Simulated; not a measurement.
# Ta2P2, a composed functional: a self-consistent calculation at fixed positions

Program: an electronic-structure code (development build), plane waves with its own PAW datasets. The cell is strained, with displaced atoms. It was generated, and needn't be a real material.

## Input

Lengths are in Å, energies in eV and positions fractional. Keys for the starting density, mixing and convergence are left out.

```yaml
crystal:
  lattice:
    - [0.061023, 3.31075, 0.002179]
    - [3.436287, 0.061023, -0.005923]
    - [1.758785, 1.68216, -5.627829]
  atoms:
    - { symbol: Ta, position: [0.025322, 0.049003, 0.993834] }
    - { symbol: Ta, position: [0.775244, 0.250516, 0.492259] }
    - { symbol: P, position: [0.482802, 0.484701, 0.99527] }
    - { symbol: P, position: [0.238515, 0.799603, 0.474287] }
kpoints:
  mp_grid: { grid: [6, 6, 3], shift: [0.5, 0.5, 0.5] }
magnetization:
  spin_polarized: false
scf:
  occupations: { method: fermi_dirac }
  lower_state_search: "off"
hamiltonian:
  pseudopotentials: { kind: paw }
  xc: { exchange: rpbe, correlation: lyp }
basis:
  ecutwfc: 420
```

## Result

- Free energy: -21383.2203 eV per cell, -5345.8051 eV per atom (its zero depends on the PAW datasets)
- Energy extrapolated to zero smearing: -21383.1860 eV per cell
- Valence electrons: 36
- k-points at the start of the run: 54
- Spin: not polarised

Electrons near each atom are the smooth valence density's integral over a sphere (radii in Å: Ta 1.40, P 1.39). The spheres may overlap, only waves up to 11 Å⁻¹ are summed, and the values aren't ionic charges.

| Atom | Electrons |
|---|---|
| Ta 1 | 11.62 |
| Ta 2 | 11.58 |
| P 3 | 5.34 |
| P 4 | 5.31 |

Long-wave Fourier components of the smooth valence density, as its integral over the cell times exp(-iG·r), in electrons:

| h k l | d, Å | Re | Im |
|---|---|---|---|
| 0 0 1 | 5.626 | 0.06 | -0.58 |
| 0 1 1 | 3.288 | 4.15 | 2.85 |
| 0 1 0 | 3.282 | 5.48 | -7.74 |
| 1 0 0 | 3.176 | 6.25 | 3.53 |
| 1 0 1 | 3.174 | 3.67 | -6.18 |
| 0 0 2 | 2.813 | 15.3 | 1.67 |
| 0 1 2 | 2.538 | 4.46 | -5.49 |
| 0 1 -1 | 2.529 | 3.44 | 2.26 |
| 1 0 -1 | 2.483 | 2.84 | -4.99 |
| 1 0 2 | 2.480 | 4.75 | 3.38 |
| 1 1 1 | 2.427 | -0.51 | -1.17 |
| 1 -1 0 | 2.341 | 0.14 | 1.06 |
| 1 1 2 | 2.230 | 9.50 | -1.62 |
| 1 1 0 | 2.228 | 9.35 | -2.59 |

This state isn't known to be the ground state.
